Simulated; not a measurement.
# BaZn2O6, LC-ωPBE: a self-consistent calculation at fixed positions

Program: an electronic-structure code (development build), plane waves with its own PAW datasets. The cell is a known structure type with other elements put in, at an estimated volume. It was generated, and needn't be a real material.

## Input

Lengths are in Å, energies in eV and positions fractional. Keys for the starting density, mixing and convergence are left out.

```yaml
crystal:
  lattice:
    - [2.491502, 4.315406, 0.0]
    - [-2.491502, 4.315406, 0.0]
    - [0.0, 0.0, 5.412004]
  atoms:
    - { symbol: Ba, position: [0.0, 0.0, 0.0] }
    - { symbol: Zn, position: [0.33333, 0.33334, 0.5] }
    - { symbol: Zn, position: [0.66667, 0.66666, 0.5] }
    - { symbol: O, position: [0.3875, 0.6125, 0.3159] }
    - { symbol: O, position: [0.0, 0.3875, 0.3159] }
    - { symbol: O, position: [0.6125, 0.0, 0.3159] }
    - { symbol: O, position: [0.0, 0.6125, 0.6841] }
    - { symbol: O, position: [0.6125, 0.3875, 0.6841] }
    - { symbol: O, position: [0.3875, 0.0, 0.6841] }
kpoints:
  mp_grid: { grid: [3, 3, 2], shift: [0, 0, 0] }
magnetization:
  spin_polarized: false
scf:
  occupations: { method: fermi_dirac }
hamiltonian:
  pseudopotentials: { kind: paw }
  xc: lc_wpbe
basis:
  ecutwfc: 420
```

## Result

The hybrid ran on the mesh above. Its free energy and density were then corrected to a 4×4×4 mesh, by adding the change that a PBE run showed between the two meshes.

- Free energy: -15978.3699 eV per cell, -1775.3744 eV per atom (its zero depends on the PAW datasets)
- Valence electrons: 70
- k-points at the start of the run: 6
- Spin: not polarised

Electrons near each atom are the smooth valence density's integral over a sphere (radii in Å: Ba 1.40, Zn 1.40, O 0.95). The spheres may overlap, only waves up to 11 Å⁻¹ are summed, and the values aren't ionic charges.

| Atom | Electrons |
|---|---|
| Ba 1 | 7.36 |
| Zn 2 | 13.54 |
| Zn 3 | 13.54 |
| O 4 | 5.60 |
| O 5 | 5.60 |
| O 6 | 5.60 |
| O 7 | 5.60 |
| O 8 | 5.60 |
| O 9 | 5.60 |

Long-wave Fourier components of the smooth valence density, as its integral over the cell times exp(-iG·r), in electrons:

| h k l | d, Å | Re | Im |
|---|---|---|---|
| 0 0 1 | 5.412 | -27.2 | 0.00 |
| 1 1 0 | 4.315 | -9.37 | 0.00 |
| 0 1 0 | 4.315 | -9.37 | 0.00 |
| 1 0 0 | 4.315 | -9.37 | 0.00 |
| 1 1 1 | 3.374 | 14.8 | 0.00 |
| 1 1 -1 | 3.374 | 14.8 | 0.00 |
| 0 1 1 | 3.374 | 14.8 | 0.00 |
| 0 1 -1 | 3.374 | 14.8 | 0.00 |
| 1 0 1 | 3.374 | 14.8 | 0.00 |
| 1 0 -1 | 3.374 | 14.8 | 0.00 |
| 0 0 2 | 2.706 | 1.55 | 0.00 |
| 1 2 0 | 2.491 | 6.51 | 0.00 |
| 2 1 0 | 2.491 | 6.51 | 0.00 |
| 1 -1 0 | 2.491 | 6.51 | 0.00 |

This state isn't known to be the ground state.
